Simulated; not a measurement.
# Np2S2O2, r2SCAN with spin-orbit coupling: a self-consistent calculation at fixed positions

Program: an electronic-structure code (development build), plane waves with its own PAW datasets. The cell matches entry 1563679 of the Crystallography Open Database, at 1.026 times its volume per atom.

## Input

Lengths are in Å, energies in eV and positions fractional. Keys for the starting density, mixing and convergence are left out.

```yaml
crystal:
  lattice:
    - [3.841592, 0.0, 0.0]
    - [0.0, 3.841592, 0.0]
    - [0.0, 0.0, 6.706345]
  atoms:
    - { symbol: Np, position: [0.25, 0.25, 0.20055] }
    - { symbol: Np, position: [0.75, 0.75, 0.79945] }
    - { symbol: S, position: [0.25, 0.25, 0.635] }
    - { symbol: S, position: [0.75, 0.75, 0.365] }
    - { symbol: O, position: [0.75, 0.25, 0.0] }
    - { symbol: O, position: [0.25, 0.75, 0.0] }
kpoints:
  mp_grid: { grid: [5, 5, 3], shift: [0.5, 0.5, 0.0] }
magnetization:
  noncollinear: true
  spin_orbit: true
scf:
  occupations: { method: fermi_dirac, width: 0.0122 }
hamiltonian:
  pseudopotentials: { kind: paw_fr }
  xc: r2scan
basis:
  ecutwfc: 500
```

## Result

- Free energy: -32043.7917 eV per cell, -5340.6319 eV per atom (its zero depends on the PAW datasets)
- Energy extrapolated to zero smearing: -32043.7845 eV per cell
- Valence electrons: 54
- k-points at the start of the run: 12
- Spin: spinor wavefunctions, with every site's spin moment under 0.01 μB

Electrons near each atom are the smooth valence density's integral over a sphere (radii in Å: Np 1.40, S 1.32, O 0.95). The spheres may overlap, only waves up to 11 Å⁻¹ are summed, and the values aren't ionic charges.

| Atom | Electrons |
|---|---|
| Np 1 | 11.94 |
| Np 2 | 11.94 |
| S 3 | 5.41 |
| S 4 | 5.41 |
| O 5 | 5.76 |
| O 6 | 5.76 |

Long-wave Fourier components of the smooth valence density, as the integral over the cell of the density times exp(-iG·r), in electrons:

| h k l | d, Å | Re | Im |
|---|---|---|---|
| 0 0 1 | 6.706 | 12.0 | 0.00 |
| 0 0 2 | 3.353 | -3.40 | 0.00 |
| 0 1 1 | 3.333 | -9.35 | 0.00 |
| 0 1 -1 | 3.333 | 9.35 | 0.00 |
| 1 0 1 | 3.333 | -9.35 | 0.00 |
| 1 0 -1 | 3.333 | 9.35 | 0.00 |
| 1 1 0 | 2.716 | -7.05 | 0.00 |
| 1 -1 0 | 2.716 | 7.05 | 0.00 |
| 0 1 2 | 2.526 | -9.35 | 0.00 |
| 0 1 -2 | 2.526 | 9.35 | 0.00 |
| 1 0 2 | 2.526 | -9.35 | 0.00 |
| 1 0 -2 | 2.526 | 9.35 | 0.00 |
| 1 1 1 | 2.518 | 7.38 | 0.00 |
| 1 1 -1 | 2.518 | 7.38 | 0.00 |

This state isn't known to be the ground state. An open f shell has many self-consistent states, and a run often ends in a higher one.
